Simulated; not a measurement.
# Bi2OI2, r2SCAN: a self-consistent calculation at fixed positions

Program: an electronic-structure code (development build), plane waves with its own PAW datasets. The cell is a crystal's, with a point defect. It was generated, and needn't be a real material.

## Input

Lengths are in Å, energies in eV and positions fractional. Keys for the starting density, mixing and convergence are left out.

```yaml
crystal:
  lattice:
    - [3.974546, -0.005788, -0.034816]
    - [-0.005788, 4.176971, 0.044337]
    - [-0.061375, 0.078158, 6.879237]
  atoms:
    - { symbol: Bi, position: [0.960043, 0.536888, 0.113354] }
    - { symbol: Bi, position: [0.512844, 0.005308, 0.858293] }
    - { symbol: O, position: [0.494308, 0.546982, 0.000509] }
    - { symbol: I, position: [0.061999, 0.47343, 0.697458] }
    - { symbol: I, position: [0.527435, 0.973806, 0.344162] }
kpoints:
  mp_grid: { grid: [5, 4, 3], shift: [0.0, 0.0, 0.5] }
magnetization:
  spin_polarized: false
scf:
  occupations: { method: fermi_dirac }
  lower_state_search: "off"
hamiltonian:
  pseudopotentials: { kind: paw }
  xc: r2scan
basis:
  ecutwfc: 500
```

## Result

- Free energy: -40443.3565 eV per cell, -8088.6713 eV per atom (its zero depends on the PAW datasets)
- Energy extrapolated to zero smearing: -40443.3377 eV per cell
- Valence electrons: 70
- k-points at the start of the run: 31
- Spin: not polarised

Electrons near each atom are the smooth valence density's integral over a sphere (radii in Å: Bi 1.40, O 0.95, I 1.40). The spheres may overlap, only waves up to 11 Å⁻¹ are summed, and the values aren't ionic charges.

| Atom | Electrons |
|---|---|
| Bi 1 | 12.98 |
| Bi 2 | 12.87 |
| O 3 | 5.89 |
| I 4 | 15.28 |
| I 5 | 15.20 |

Long-wave Fourier components of the smooth valence density, as its integral over the cell times exp(-iG·r), in electrons:

| h k l | d, Å | Re | Im |
|---|---|---|---|
| 0 0 1 | 6.877 | 10.2 | 3.28 |
| 0 1 0 | 4.176 | -4.57 | 3.51 |
| 1 0 0 | 3.974 | -6.10 | 0.54 |
| 0 1 1 | 3.605 | -3.31 | -4.83 |
| 0 1 -1 | 3.535 | -13.3 | 9.57 |
| 1 0 -1 | 3.467 | -7.55 | -4.28 |
| 0 0 2 | 3.439 | -8.88 | 3.41 |
| 1 0 1 | 3.415 | 5.50 | 8.72 |
| 1 -1 0 | 2.883 | -27.5 | 6.71 |
| 1 1 0 | 2.875 | -29.9 | 1.86 |
| 1 -1 -1 | 2.685 | 6.70 | -2.54 |
| 0 1 2 | 2.684 | -3.15 | 29.5 |
| 1 1 1 | 2.655 | -0.03 | -2.98 |
| 1 1 -1 | 2.651 | 5.01 | 0.36 |

This state isn't known to be the ground state.
